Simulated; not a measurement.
# TbAl2Ge2, a composed functional: a self-consistent calculation at fixed positions

Program: an electronic-structure code (development build), plane waves with its own PAW datasets. The cell is strained, with displaced atoms. It was generated, and needn't be a real material.

## Input

Lengths are in Å, energies in eV and positions fractional. Keys for the starting density, mixing and convergence are left out.

```yaml
crystal:
  lattice:
    - [4.112765, 0.005113, -0.001155]
    - [-2.051955, 3.676636, -0.001999]
    - [-0.001816, -0.004677, 6.633492]
  atoms:
    - { symbol: Tb, position: [0.937938, 0.950028, 0.008889] }
    - { symbol: Al, position: [0.338832, 0.659242, 0.62415] }
    - { symbol: Al, position: [0.718329, 0.358099, 0.376804] }
    - { symbol: Ge, position: [0.337304, 0.700722, 0.259617] }
    - { symbol: Ge, position: [0.655783, 0.300212, 0.759202] }
kpoints:
  mp_grid: { grid: [5, 5, 3], shift: [0.5, 0.0, 0.0] }
magnetization:
  spin_polarized: false
scf:
  occupations: { method: fermi_dirac }
  lower_state_search: "off"
hamiltonian:
  pseudopotentials: { kind: paw }
  xc: { exchange: { pbe: 0.62, slater: 0.38 }, correlation: lda }
basis:
  ecutwfc: 420
```

## Result

- Free energy: -19553.7962 eV per cell, -3910.7592 eV per atom (its zero depends on the PAW datasets)
- Energy extrapolated to zero smearing: -19553.3695 eV per cell
- Valence electrons: 53
- k-points at the start of the run: 38
- Spin: not polarised

Electrons near each atom are the smooth valence density's integral over a sphere (radii in Å: Tb 1.40, Al 1.40, Ge 1.40). The spheres may overlap, only waves up to 11 Å⁻¹ are summed, and the values aren't ionic charges.

| Atom | Electrons |
|---|---|
| Tb 1 | 16.99 |
| Al 2 | 2.25 |
| Al 3 | 2.25 |
| Ge 4 | 13.40 |
| Ge 5 | 13.29 |

Long-wave Fourier components of the smooth valence density, as the integral over the cell of the density times exp(-iG·r), in electrons:

| h k l | d, Å | Re | Im |
|---|---|---|---|
| 0 0 1 | 6.633 | 13.7 | -0.93 |
| 0 1 0 | 3.679 | 4.88 | 4.25 |
| 1 0 0 | 3.594 | -0.07 | 4.91 |
| 1 -1 0 | 3.586 | -1.48 | 0.80 |
| 0 0 2 | 3.317 | -7.99 | 1.02 |
| 0 1 -1 | 3.219 | -6.56 | 3.30 |
| 0 1 1 | 3.216 | 31.0 | 1.96 |
| 1 0 -1 | 3.161 | 27.4 | 6.72 |
| 1 0 1 | 3.158 | -4.33 | 4.44 |
| 1 -1 1 | 3.155 | 27.4 | -0.25 |
| 1 -1 -1 | 3.155 | -2.22 | 0.15 |
| 0 1 -2 | 2.465 | 14.1 | 4.70 |
| 0 1 2 | 2.462 | 15.0 | 1.29 |
| 1 0 -2 | 2.439 | 17.8 | 5.87 |

This state isn't known to be the ground state. Spin polarisation was switched off, and a magnetic state may lie much lower.
